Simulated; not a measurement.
# Au2Cr2S4, a composed functional +U: a self-consistent calculation at fixed positions

Program: an electronic-structure code (development build), plane waves with its own PAW datasets. The cell is strained, with displaced atoms. It was generated, and needn't be a real material.

## Input

Lengths are in Å, energies in eV and positions fractional. Keys for the starting density, mixing and convergence are left out.

```yaml
crystal:
  lattice:
    - [5.199512, 3.050635, 0.09436]
    - [-1.670671, 2.942381, 0.017097]
    - [1.812538, 1.103258, 7.145937]
  symmetry: { detect: false, time_reversal: true }
  atoms:
    - { symbol: Au, position: [0.16252, 0.010776, 0.514326] }
    - { symbol: Au, position: [0.668086, 0.52397, 0.488308] }
    - { symbol: Cr, position: [0.177345, 0.491203, 0.01847], spin: 3.0 }
    - { symbol: Cr, position: [0.685531, 0.993082, 0.010015], spin: -3.0 }
    - { symbol: S, position: [0.072229, 0.995586, 0.815934] }
    - { symbol: S, position: [0.552969, 0.464202, 0.832649] }
    - { symbol: S, position: [0.255171, 0.028919, 0.183063] }
    - { symbol: S, position: [0.755003, 0.518362, 0.194488] }
kpoints:
  mp_grid: { grid: [3, 5, 3], shift: [0.5, 0.0, 0.5] }
magnetization:
  spin_polarized: true
scf:
  occupations: { method: fermi_dirac }
  lower_state_search: standard
hamiltonian:
  pseudopotentials: { kind: paw }
  xc:
    exchange: { pbe: { weight: 1.0, kappa: 0.995, mu: 0.1108 } }
    correlation: { lda: 1.0 }
  hubbard:
    projectors: all-electron-ortho-atomic
    sites: [{ species: Cr, l: d, u_eff: 6.29 }]
basis:
  ecutwfc: 420
```

## Result

- Free energy: -36441.9607 eV per cell, -4555.2451 eV per atom (its zero depends on the PAW datasets)
- Energy extrapolated to zero smearing: -36441.9524 eV per cell
- Valence electrons: 90
- k-points at the start of the run: 23
- Spin: collinear
- Total spin moment of the cell: about -6.0 μB

Electrons near each atom are the smooth valence density's integral over a sphere (radii in Å: Au 1.40, Cr 1.40, S 1.32). The spheres may overlap, only waves up to 11 Å⁻¹ are summed, and the values aren't ionic charges. The spin moments are the program's own, from other spheres that don't overlap.

| Atom | Electrons | Spin moment, μB |
|---|---|---|
| Au 1 | 18.00 | 0.05 |
| Au 2 | 18.02 | 0.05 |
| Cr 3 | 13.74 | -2.83 |
| Cr 4 | 13.58 | -3.00 |
| S 5 | 5.73 | 0.17 |
| S 6 | 5.55 | 0.20 |
| S 7 | 5.70 | 0.16 |
| S 8 | 5.91 | 0.15 |

Long-wave Fourier components of the smooth valence density, as its integral over the cell times exp(-iG·r), in electrons:

| h k l | d, Å | Re | Im |
|---|---|---|---|
| 0 0 1 | 7.112 | -0.41 | -2.34 |
| 1 0 0 | 5.752 | 0.84 | 0.02 |
| 1 0 1 | 5.318 | 1.93 | 0.67 |
| 1 0 -1 | 3.933 | -2.41 | -1.20 |
| 0 0 2 | 3.556 | 37.9 | -3.36 |
| 1 0 2 | 3.535 | -4.60 | -2.47 |
| 0 1 0 | 3.383 | 0.16 | 0.11 |
| 0 1 1 | 3.067 | 0.38 | 1.28 |
| 0 1 -1 | 3.044 | -0.57 | -4.17 |
| 2 0 1 | 2.996 | 1.37 | 13.9 |
| 1 1 0 | 2.930 | 4.74 | -10.7 |
| 1 -1 0 | 2.902 | 11.6 | -8.54 |
| 1 1 1 | 2.877 | -17.6 | 40.0 |
| 2 0 0 | 2.876 | -24.2 | -36.5 |

This state isn't known to be the ground state.
